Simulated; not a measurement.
# Sn4Sr2Cu2, PBE0: a self-consistent calculation at fixed positions

Program: an electronic-structure code (development build), plane waves with its own PAW datasets. The cell matches entry 7221228 of the Crystallography Open Database, at 1.046 times its volume per atom.

## Input

Lengths are in Å, energies in eV and positions fractional. Keys for the starting density, mixing and convergence are left out.

```yaml
crystal:
  lattice:
    - [4.639765, 0.0, 0.0]
    - [2.319883, -9.924224, 0.0]
    - [0.0, 0.0, -4.589002]
  atoms:
    - { symbol: Sn, position: [0.042, 0.916, 0.75] }
    - { symbol: Sn, position: [0.958, 0.084, 0.25] }
    - { symbol: Sr, position: [0.391, 0.218, 0.75] }
    - { symbol: Sr, position: [0.609, 0.782, 0.25] }
    - { symbol: Sn, position: [0.751, 0.498, 0.75] }
    - { symbol: Sn, position: [0.249, 0.502, 0.25] }
    - { symbol: Cu, position: [0.174, 0.652, 0.75] }
    - { symbol: Cu, position: [0.826, 0.348, 0.25] }
kpoints:
  mp_grid: { grid: [3, 1, 3], shift: [0, 0, 0] }
magnetization:
  spin_polarized: false
scf:
  occupations: { method: cold, width: 0.031 }
hamiltonian:
  pseudopotentials: { kind: paw }
  xc: pbe0
basis:
  ecutwfc: 420
```

## Result

The hybrid ran on the mesh above. Its free energy and density were then corrected to a 4×2×4 mesh, by adding the change that a PBE run showed between the two meshes.

- Free energy: -44455.7431 eV per cell, -5556.9679 eV per atom (its zero depends on the PAW datasets)
- Valence electrons: 114
- k-points at the start of the run: 4
- Spin: not polarised

Electrons near each atom are the smooth valence density's integral over a sphere (radii in Å: Sn 1.40, Sr 1.40, Cu 1.40). The spheres may overlap, only waves up to 11 Å⁻¹ are summed, and the values aren't ionic charges.

| Atom | Electrons |
|---|---|
| Sn 1 | 12.32 |
| Sn 2 | 12.32 |
| Sr 3 | 7.97 |
| Sr 4 | 7.97 |
| Sn 5 | 12.25 |
| Sn 6 | 12.25 |
| Cu 7 | 18.51 |
| Cu 8 | 18.51 |

Long-wave Fourier components of the smooth valence density, as its integral over the cell times exp(-iG·r), in electrons:

| h k l | d, Å | Re | Im |
|---|---|---|---|
| 0 1 0 | 9.924 | -21.3 | 0.00 |
| 0 2 0 | 4.962 | 8.88 | 0.00 |
| 1 0 0 | 4.518 | 25.9 | 0.00 |
| 1 1 0 | 4.518 | 25.9 | 0.00 |
| 0 1 1 | 4.165 | -24.8 | 0.00 |
| 0 1 -1 | 4.165 | 24.8 | 0.00 |
| 1 -1 0 | 3.799 | -13.0 | 0.00 |
| 1 2 0 | 3.799 | -13.0 | 0.00 |
| 0 2 1 | 3.369 | 16.9 | 0.00 |
| 0 2 -1 | 3.369 | -16.9 | 0.00 |
| 0 3 0 | 3.308 | 5.91 | 0.00 |
| 1 0 1 | 3.220 | 20.2 | 0.00 |
| 1 0 -1 | 3.220 | -20.2 | 0.00 |
| 1 1 1 | 3.220 | -20.2 | 0.00 |

This state isn't known to be the ground state.
